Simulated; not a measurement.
# BiAgCs2Br6, a composed functional: a self-consistent calculation at fixed positions

Program: an electronic-structure code (development build), plane waves with its own PAW datasets. The cell is a slab in vacuum. It was generated, and needn't be a real material.

## Input

Lengths are in Å, energies in eV and positions fractional. Keys for the starting density, mixing and convergence are left out.

```yaml
crystal:
  lattice:
    - [8.024432, 0.0, 0.0]
    - [3.965847, -7.094904, 0.0]
    - [0.0, 0.0, 21.92802381]
  atoms:
    - { symbol: Bi, position: [0.065349, 0.03356, 0.38763183] }
    - { symbol: Ag, position: [0.74118, 0.639048, 0.53868139] }
    - { symbol: Cs, position: [0.379925, 0.384939, 0.44703434] }
    - { symbol: Cs, position: [0.972769, 0.071856, 0.60004341] }
    - { symbol: Br, position: [0.867796, 0.392077, 0.45237998] }
    - { symbol: Br, position: [0.060594, 0.492482, 0.61236817] }
    - { symbol: Br, position: [0.52214, 0.99881, 0.5976983] }
    - { symbol: Br, position: [0.402275, 0.838441, 0.45142466] }
    - { symbol: Br, position: [0.529518, 0.501964, 0.60510654] }
    - { symbol: Br, position: [0.853105, 0.789556, 0.46123426] }
kpoints:
  mp_grid: { grid: [3, 3, 1], shift: [0.5, 0.5, 0.0] }
magnetization:
  spin_polarized: false
scf:
  occupations: { method: fermi_dirac, width: 0.0379 }
  lower_state_search: "off"
hamiltonian:
  pseudopotentials: { kind: paw }
  xc: { exchange: b88, correlation: pbe }
efield:
  axis: 3
  dipole_correction: true
  amplitude: -0.043
basis:
  ecutwfc: 420
```

## Result

- Free energy: -48214.1399 eV per cell, -4821.4140 eV per atom (its zero depends on the PAW datasets)
- Energy extrapolated to zero smearing: -48214.1170 eV per cell
- Valence electrons: 94
- k-points at the start of the run: 5
- Spin: not polarised

Electrons near each atom are the smooth valence density's integral over a sphere (radii in Å: Bi 1.40, Ag 1.40, Cs 1.40, Br 1.40). The spheres may overlap, only waves up to 11 Å⁻¹ are summed, and the values aren't ionic charges.

| Atom | Electrons |
|---|---|
| Bi 1 | 12.64 |
| Ag 2 | 17.94 |
| Cs 3 | 6.68 |
| Cs 4 | 6.68 |
| Br 5 | 6.04 |
| Br 6 | 5.97 |
| Br 7 | 5.95 |
| Br 8 | 5.99 |
| Br 9 | 5.97 |
| Br 10 | 6.05 |

Long-wave Fourier components of the smooth valence density, as its integral over the cell times exp(-iG·r), in electrons:

| h k l | d, Å | Re | Im |
|---|---|---|---|
| 0 0 1 | 21.928 | -81.1 | 4.37 |
| 0 0 2 | 10.964 | 48.9 | -6.13 |
| 0 0 3 | 7.309 | -12.7 | 4.44 |
| 0 1 0 | 7.095 | -3.60 | 10.0 |
| 1 0 0 | 7.004 | 9.09 | 14.1 |
| 1 1 0 | 6.965 | -4.57 | -20.0 |
| 0 1 1 | 6.750 | 2.81 | -20.4 |
| 0 1 -1 | 6.750 | 8.17 | -1.25 |
| 1 0 1 | 6.672 | -14.1 | -21.1 |
| 1 0 -1 | 6.672 | 1.78 | -8.41 |
| 1 1 1 | 6.638 | 4.47 | 9.00 |
| 1 1 -1 | 6.638 | 8.67 | 26.3 |
| 0 1 2 | 5.957 | -4.99 | 26.7 |
| 0 1 -2 | 5.957 | -14.9 | -1.57 |

This state isn't known to be the ground state.
